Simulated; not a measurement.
# PrBi2O4I, a composed functional: a self-consistent calculation at fixed positions

Program: an electronic-structure code (development build), plane waves with its own PAW datasets. The cell is a known structure type with other elements put in, at an estimated volume. It was generated, and needn't be a real material.

## Input

Lengths are in Å, energies in eV and positions fractional. Keys for the starting density, mixing and convergence are left out.

```yaml
crystal:
  lattice:
    - [3.924053, 0.0, 0.0]
    - [0.0, 3.924053, 0.0]
    - [0.0, 0.0, 9.573982]
  atoms:
    - { symbol: Pr, position: [0.0, 0.0, 0.0] }
    - { symbol: Bi, position: [0.5, 0.5, 0.7396] }
    - { symbol: Bi, position: [0.5, 0.5, 0.2604] }
    - { symbol: O, position: [0.5, 0.0, 0.856] }
    - { symbol: O, position: [0.0, 0.5, 0.856] }
    - { symbol: O, position: [0.5, 0.0, 0.144] }
    - { symbol: O, position: [0.0, 0.5, 0.144] }
    - { symbol: I, position: [0.0, 0.0, 0.5] }
kpoints:
  mp_grid: { grid: [5, 5, 2], shift: [0.0, 0.0, 0.5] }
magnetization:
  spin_polarized: false
scf:
  occupations: { method: fermi_dirac }
  lower_state_search: "off"
hamiltonian:
  pseudopotentials: { kind: paw }
  xc: { exchange: { rpbe: 0.77, slater: 0.23 }, correlation: pbe }
basis:
  ecutwfc: 420
```

## Result

- Free energy: -41244.3718 eV per cell, -5155.5465 eV per atom (its zero depends on the PAW datasets)
- Energy extrapolated to zero smearing: -41244.1282 eV per cell
- Valence electrons: 84
- k-points at the start of the run: 6
- Spin: not polarised

Electrons near each atom are the smooth valence density's integral over a sphere (radii in Å: Pr 1.40, Bi 1.40, O 0.95, I 1.40). The spheres may overlap, only waves up to 11 Å⁻¹ are summed, and the values aren't ionic charges.

| Atom | Electrons |
|---|---|
| Pr 1 | 10.53 |
| Bi 2 | 12.72 |
| Bi 3 | 12.72 |
| O 4 | 5.68 |
| O 5 | 5.68 |
| O 6 | 5.68 |
| O 7 | 5.68 |
| I 8 | 15.11 |

Long-wave Fourier components of the smooth valence density, as its integral over the cell times exp(-iG·r), in electrons:

| h k l | d, Å | Re | Im |
|---|---|---|---|
| 0 0 1 | 9.574 | 8.40 | 0.00 |
| 0 0 2 | 4.787 | -4.64 | 0.00 |
| 0 1 0 | 3.924 | 0.30 | 0.00 |
| 1 0 0 | 3.924 | 0.30 | 0.00 |
| 0 1 1 | 3.631 | -3.27 | 0.00 |
| 0 1 -1 | 3.631 | -3.27 | 0.00 |
| 1 0 1 | 3.631 | -3.27 | 0.00 |
| 1 0 -1 | 3.631 | -3.27 | 0.00 |
| 0 0 3 | 3.191 | -18.3 | 0.00 |
| 0 1 2 | 3.035 | 31.7 | 0.00 |
| 0 1 -2 | 3.035 | 31.7 | 0.00 |
| 1 0 2 | 3.035 | 31.7 | 0.00 |
| 1 0 -2 | 3.035 | 31.7 | 0.00 |
| 1 1 0 | 2.775 | 11.7 | 0.00 |

This state isn't known to be the ground state.
